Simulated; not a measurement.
# Ga8H8Ge8Ca8, PBE: a self-consistent calculation at fixed positions

Program: an electronic-structure code (development build), plane waves with its own PAW datasets. The cell is a slab in vacuum. It was generated, and needn't be a real material.

## Input

Lengths are in Å, energies in eV and positions fractional. Keys for the starting density, mixing and convergence are left out.

```yaml
crystal:
  lattice:
    - [4.13086, 0.0, 0.0]
    - [2.01995, 3.584304, 0.0]
    - [0.0, 0.0, 53.43759474]
  atoms:
    - { symbol: Ga, position: [0.665875, 0.672564, 0.17233068] }
    - { symbol: Ga, position: [0.689318, 0.65499, 0.26299597] }
    - { symbol: Ga, position: [0.694012, 0.653189, 0.35304024] }
    - { symbol: Ga, position: [0.693753, 0.653661, 0.44161551] }
    - { symbol: Ga, position: [0.721986, 0.647646, 0.53340145] }
    - { symbol: Ga, position: [0.721871, 0.640836, 0.62230172] }
    - { symbol: Ga, position: [0.729059, 0.648318, 0.71251502] }
    - { symbol: Ga, position: [0.752079, 0.631675, 0.80292723] }
    - { symbol: H, position: [0.669302, 0.663497, 0.20625277] }
    - { symbol: H, position: [0.684993, 0.659757, 0.29482618] }
    - { symbol: H, position: [0.698784, 0.668651, 0.38578658] }
    - { symbol: H, position: [0.707744, 0.648236, 0.47544888] }
    - { symbol: H, position: [0.701992, 0.644682, 0.56500847] }
    - { symbol: H, position: [0.722068, 0.652468, 0.65566068] }
    - { symbol: H, position: [0.722985, 0.658308, 0.74542012] }
    - { symbol: H, position: [0.749224, 0.627172, 0.83462856] }
    - { symbol: Ge, position: [0.332016, 0.335917, 0.15906405] }
    - { symbol: Ge, position: [0.341746, 0.322969, 0.24887297] }
    - { symbol: Ge, position: [0.350942, 0.331736, 0.33984271] }
    - { symbol: Ge, position: [0.370689, 0.320589, 0.42935466] }
    - { symbol: Ge, position: [0.377119, 0.320873, 0.52046355] }
    - { symbol: Ge, position: [0.386738, 0.305964, 0.60904816] }
    - { symbol: Ge, position: [0.408166, 0.315009, 0.69924558] }
    - { symbol: Ge, position: [0.398375, 0.299954, 0.79001547] }
    - { symbol: Ca, position: [0.013275, 0.986195, 0.21112293] }
    - { symbol: Ca, position: [0.031272, 0.982343, 0.30124097] }
    - { symbol: Ca, position: [0.024903, 0.006815, 0.39239281] }
    - { symbol: Ca, position: [0.038943, 0.991265, 0.48145277] }
    - { symbol: Ca, position: [0.051228, 0.978797, 0.57166326] }
    - { symbol: Ca, position: [0.063757, 0.975392, 0.66091653] }
    - { symbol: Ca, position: [0.06082, 0.97242, 0.75165467] }
    - { symbol: Ca, position: [0.077102, 0.969988, 0.84093596] }
kpoints:
  mp_grid: { grid: [5, 5, 1], shift: [0.5, 0.5, 0.0] }
magnetization:
  spin_polarized: false
scf:
  occupations: { method: fermi_dirac }
  lower_state_search: "off"
hamiltonian:
  pseudopotentials: { kind: paw }
  xc: pbe
efield:
  axis: 3
  dipole_correction: true
basis:
  ecutwfc: 420
```

## Result

- Free energy: -79297.2969 eV per cell, -2478.0405 eV per atom (its zero depends on the PAW datasets)
- Energy extrapolated to zero smearing: -79297.1947 eV per cell
- Valence electrons: 304
- k-points at the start of the run: 13
- Spin: not polarised

Electrons near each atom are the smooth valence density's integral over a sphere (radii in Å: Ga 1.40, H 0.66, Ge 1.40, Ca 1.40). The spheres may overlap, only waves up to 11 Å⁻¹ are summed, and the values aren't ionic charges.

| Atom | Electrons |
|---|---|
| Ga 1 | 12.19 |
| Ga 2 | 12.26 |
| Ga 3 | 12.23 |
| Ga 4 | 12.23 |
| Ga 5 | 12.28 |
| Ga 6 | 12.23 |
| Ga 7 | 12.25 |
| Ga 8 | 12.30 |
| H 9 | 0.65 |
| H 10 | 0.67 |
| H 11 | 0.67 |
| H 12 | 0.66 |
| H 13 | 0.68 |
| H 14 | 0.66 |
| H 15 | 0.67 |
| H 16 | 0.68 |
| Ge 17 | 12.86 |
| Ge 18 | 13.04 |
| Ge 19 | 13.06 |
| Ge 20 | 13.09 |
| Ge 21 | 13.07 |
| Ge 22 | 13.06 |
| Ge 23 | 13.06 |
| Ge 24 | 13.07 |
| Ca 25 | 8.48 |
| Ca 26 | 8.47 |
| Ca 27 | 8.47 |
| Ca 28 | 8.46 |
| Ca 29 | 8.48 |
| Ca 30 | 8.47 |
| Ca 31 | 8.46 |
| Ca 32 | 8.39 |

Long-wave Fourier components of the smooth valence density, as the integral over the cell of the density times exp(-iG·r), in electrons:

| h k l | d, Å | Re | Im |
|---|---|---|---|
| 0 0 1 | 53.438 | -104 | -3.93 |
| 0 0 2 | 26.719 | -66.2 | -5.59 |
| 0 0 3 | 17.812 | -22.1 | -2.66 |
| 0 0 4 | 13.359 | 11.5 | 1.78 |
| 0 0 5 | 10.688 | 28.8 | 7.07 |
| 0 0 6 | 8.906 | 19.3 | 6.58 |
| 0 0 7 | 7.634 | 4.23 | 3.16 |
| 0 0 8 | 6.680 | -15.7 | -9.98 |
| 0 0 9 | 5.938 | -19.9 | -19.7 |
| 0 0 10 | 5.344 | -13.5 | -23.1 |
| 0 0 11 | 4.858 | 25.4 | 94.0 |
| 0 0 12 | 4.453 | 1.98 | -42.8 |
| 0 0 13 | 4.111 | 6.74 | -20.0 |
| 0 0 14 | 3.817 | 2.28 | -3.66 |

This state isn't known to be the ground state.
